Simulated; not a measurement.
# Se4Cu2Al2, PBE +U: a self-consistent calculation at fixed positions

Program: an electronic-structure code (development build), plane waves with its own PAW datasets. The cell is strained, with displaced atoms. It was generated, and needn't be a real material.

## Input

Lengths are in Å, energies in eV and positions fractional. Keys for the starting density, mixing and convergence are left out.

```yaml
crystal:
  lattice:
    - [-0.219701, 6.055962, -0.067947]
    - [5.659444, -0.219701, -0.085159]
    - [2.802665, 2.984191, -5.547535]
  atoms:
    - { symbol: Se, position: [0.316719, 0.385444, 0.784001] }
    - { symbol: Se, position: [0.580339, 0.150664, 0.194969] }
    - { symbol: Se, position: [0.890672, 0.905917, 0.722768] }
    - { symbol: Se, position: [0.128024, 0.610924, 0.239153] }
    - { symbol: Cu, position: [0.960994, 0.993422, 0.013961] }
    - { symbol: Cu, position: [0.742421, 0.250744, 0.525811] }
    - { symbol: Al, position: [0.479525, 0.501128, 0.025945] }
    - { symbol: Al, position: [0.21852, 0.78458, 0.496238] }
kpoints:
  mp_grid: { grid: [4, 4, 4], shift: [0.0, 0.0, 0.0] }
magnetization:
  spin_polarized: false
scf:
  occupations: { method: methfessel_paxton, width: 0.0149 }
  lower_state_search: "off"
hamiltonian:
  pseudopotentials: { kind: paw }
  xc: pbe
  hubbard:
    projectors: all-electron-ortho-atomic
    sites: [{ species: Cu, l: d, u_eff: 4.79 }]
basis:
  ecutwfc: 420
```

## Result

- Free energy: -36204.4380 eV per cell, -4525.5547 eV per atom (its zero depends on the PAW datasets)
- Energy extrapolated to zero smearing: -36204.4380 eV per cell
- Valence electrons: 108
- k-points at the start of the run: 36
- Spin: not polarised

Electrons near each atom are the smooth valence density's integral over a sphere (radii in Å: Se 1.40, Cu 1.40, Al 1.40). The spheres may overlap, only waves up to 11 Å⁻¹ are summed, and the values aren't ionic charges.

| Atom | Electrons |
|---|---|
| Se 1 | 15.04 |
| Se 2 | 15.30 |
| Se 3 | 15.21 |
| Se 4 | 15.18 |
| Cu 5 | 18.47 |
| Cu 6 | 18.35 |
| Al 7 | 2.43 |
| Al 8 | 2.17 |

Eigenvalues of the Hubbard occupation matrices (for one spin):

- Cu 5 3d: 0.99 0.99 0.99 0.99 0.99
- Cu 6 3d: 0.99 0.99 0.99 0.99 1.00

Long-wave Fourier components of the smooth valence density, as the integral over the cell of the density times exp(-iG·r), in electrons:

| h k l | d, Å | Re | Im |
|---|---|---|---|
| 0 0 1 | 5.468 | 6.47 | 1.32 |
| 1 0 1 | 5.345 | 6.59 | -8.51 |
| 1 0 0 | 5.233 | 17.1 | 12.3 |
| 0 1 1 | 5.082 | 15.6 | 12.5 |
| 0 1 0 | 4.953 | 14.3 | -18.6 |
| 1 -1 0 | 4.290 | -0.16 | 4.64 |
| 1 1 1 | 3.978 | -1.51 | 12.9 |
| 1 -1 -1 | 3.385 | 36.2 | -36.2 |
| 1 -1 1 | 3.365 | 18.2 | 43.0 |
| 1 1 2 | 3.277 | 40.7 | -44.7 |
| 1 1 0 | 3.159 | 28.1 | 48.9 |
| 1 0 2 | 3.156 | 23.5 | 21.9 |
| 0 1 2 | 3.107 | 12.2 | -24.2 |
| 1 0 -1 | 3.087 | 11.3 | -17.0 |

This state isn't known to be the ground state.
